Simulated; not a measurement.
# CH4, r2SCAN: a self-consistent calculation at fixed positions

Program: an electronic-structure code (development build), plane waves with its own PAW datasets. The system is an isolated atom, molecule or cluster in a periodic box.

## Input

Lengths are in Å, energies in eV and positions fractional. Keys for the starting density, mixing and convergence are left out.

```yaml
crystal:
  lattice:
    - [12.955246, 0.0, 0.0]
    - [0.0, 12.897456, 0.0]
    - [0.0, 0.0, 12.827542]
  atoms:
    - { symbol: C, position: [0.511749658, 0.503518868, 0.496153373] }
    - { symbol: H, position: [0.536979107, 0.436478923, 0.522613792] }
    - { symbol: H, position: [0.565468078, 0.537065436, 0.438857876] }
    - { symbol: H, position: [0.514987812, 0.563521077, 0.561142124] }
    - { symbol: H, position: [0.434531922, 0.504806781, 0.464219313] }
kpoints:
  mp_grid: { grid: [1, 1, 1], shift: [0.0, 0.0, 0.0] }
magnetization:
  spin_polarized: false
scf:
  occupations: { method: fermi_dirac, width: 0.0652 }
  lower_state_search: "off"
hamiltonian:
  pseudopotentials: { kind: paw }
  xc: r2scan
basis:
  ecutwfc: 500
```

## Result

- Free energy: -316.3987 eV per cell, -63.2797 eV per atom (its zero depends on the PAW datasets)
- Energy extrapolated to zero smearing: -316.3987 eV per cell
- Valence electrons: 8
- k-points at the start of the run: 1
- Spin: not polarised

Electrons near each atom are the smooth valence density's integral over a sphere (radii in Å: C 1.06, H 0.66). The spheres may overlap, only waves up to 11 Å⁻¹ are summed, and the values aren't ionic charges.

| Atom | Electrons |
|---|---|
| C 1 | 4.67 |
| H 2 | 1.02 |
| H 3 | 0.86 |
| H 4 | 0.82 |
| H 5 | 0.88 |

Long-wave Fourier components of the smooth valence density, as its integral over the cell times exp(-iG·r), in electrons:

| h k l | d, Å | Re | Im |
|---|---|---|---|
| 1 0 0 | 12.955 | -7.60 | 0.60 |
| 0 1 0 | 12.898 | -7.62 | 0.34 |
| 0 0 1 | 12.828 | -7.61 | -0.17 |
| 1 1 0 | 9.140 | 7.21 | -0.87 |
| 1 -1 0 | 9.140 | 7.27 | -0.24 |
| 1 0 1 | 9.115 | 7.24 | -0.43 |
| 1 0 -1 | 9.115 | 7.23 | -0.69 |
| 0 1 1 | 9.095 | 7.26 | -0.10 |
| 0 1 -1 | 9.095 | 7.26 | -0.49 |
| 1 1 1 | 7.444 | -6.87 | 0.67 |
| 1 1 -1 | 7.444 | -6.88 | 0.92 |
| 1 -1 1 | 7.444 | -6.94 | 0.06 |
| 1 -1 -1 | 7.444 | -6.91 | 0.42 |
| 2 0 0 | 6.478 | 6.51 | -1.09 |

This state isn't known to be the ground state.
